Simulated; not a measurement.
# As4Si2O8, r2SCAN: a self-consistent calculation at fixed positions

Program: an electronic-structure code (development build), plane waves with its own PAW datasets. The cell is a known structure type with other elements put in, at an estimated volume. It was generated, and needn't be a real material.

## Input

Lengths are in Å, energies in eV and positions fractional. Keys for the starting density, mixing and convergence are left out.

```yaml
crystal:
  lattice:
    - [5.621928, 0.0, 0.0]
    - [0.0, 9.908354, 0.0]
    - [0.0, 0.0, 3.156057]
  atoms:
    - { symbol: As, position: [0.0622, 0.3222, 0.5] }
    - { symbol: As, position: [0.9378, 0.6778, 0.5] }
    - { symbol: As, position: [0.5622, 0.1778, 0.5] }
    - { symbol: As, position: [0.4378, 0.8222, 0.5] }
    - { symbol: Si, position: [0.0, 0.0, 0.0] }
    - { symbol: Si, position: [0.5, 0.5, 0.0] }
    - { symbol: O, position: [0.2295, 0.0433, 0.5] }
    - { symbol: O, position: [0.7705, 0.9567, 0.5] }
    - { symbol: O, position: [0.7295, 0.4567, 0.5] }
    - { symbol: O, position: [0.2705, 0.5433, 0.5] }
    - { symbol: O, position: [0.3722, 0.3141, 0.0] }
    - { symbol: O, position: [0.6278, 0.6859, 0.0] }
    - { symbol: O, position: [0.8722, 0.1859, 0.0] }
    - { symbol: O, position: [0.1278, 0.8141, 0.0] }
kpoints:
  mp_grid: { grid: [3, 2, 6], shift: [0.5, 0.5, 0.0] }
magnetization:
  spin_polarized: false
scf:
  occupations: { method: fermi_dirac }
  lower_state_search: "off"
hamiltonian:
  pseudopotentials: { kind: paw }
  xc: r2scan
basis:
  ecutwfc: 500
```

## Result

- Free energy: -25273.0340 eV per cell, -1805.2167 eV per atom (its zero depends on the PAW datasets)
- Energy extrapolated to zero smearing: -25272.9092 eV per cell
- Valence electrons: 116
- k-points at the start of the run: 8
- Spin: not polarised

Electrons near each atom are the smooth valence density's integral over a sphere (radii in Å: As 1.40, Si 1.40, O 0.95). The spheres may overlap, only waves up to 11 Å⁻¹ are summed, and the values aren't ionic charges.

| Atom | Electrons |
|---|---|
| As 1 | 13.56 |
| As 2 | 13.56 |
| As 3 | 13.56 |
| As 4 | 13.56 |
| Si 5 | 3.54 |
| Si 6 | 3.54 |
| O 7 | 5.58 |
| O 8 | 5.58 |
| O 9 | 5.58 |
| O 10 | 5.58 |
| O 11 | 5.60 |
| O 12 | 5.60 |
| O 13 | 5.60 |
| O 14 | 5.60 |

Long-wave Fourier components of the smooth valence density, as its integral over the cell times exp(-iG·r), in electrons:

| h k l | d, Å | Re | Im |
|---|---|---|---|
| 0 2 0 | 4.954 | -22.7 | 0.00 |
| 1 1 0 | 4.890 | -7.25 | 0.00 |
| 1 -1 0 | 4.890 | -7.25 | 0.00 |
| 1 2 0 | 3.717 | 13.5 | 0.00 |
| 1 -2 0 | 3.717 | -13.5 | 0.00 |
| 0 0 1 | 3.156 | -38.7 | 0.00 |
| 1 3 0 | 2.848 | 26.4 | 0.00 |
| 1 -3 0 | 2.848 | 26.4 | 0.00 |
| 2 0 0 | 2.811 | 11.4 | 0.00 |
| 2 1 0 | 2.704 | -9.53 | 0.00 |
| 2 -1 0 | 2.704 | 9.53 | 0.00 |
| 0 2 1 | 2.662 | -1.82 | 0.00 |
| 0 2 -1 | 2.662 | -1.82 | 0.00 |
| 1 1 1 | 2.652 | 18.1 | 0.00 |

This state isn't known to be the ground state.
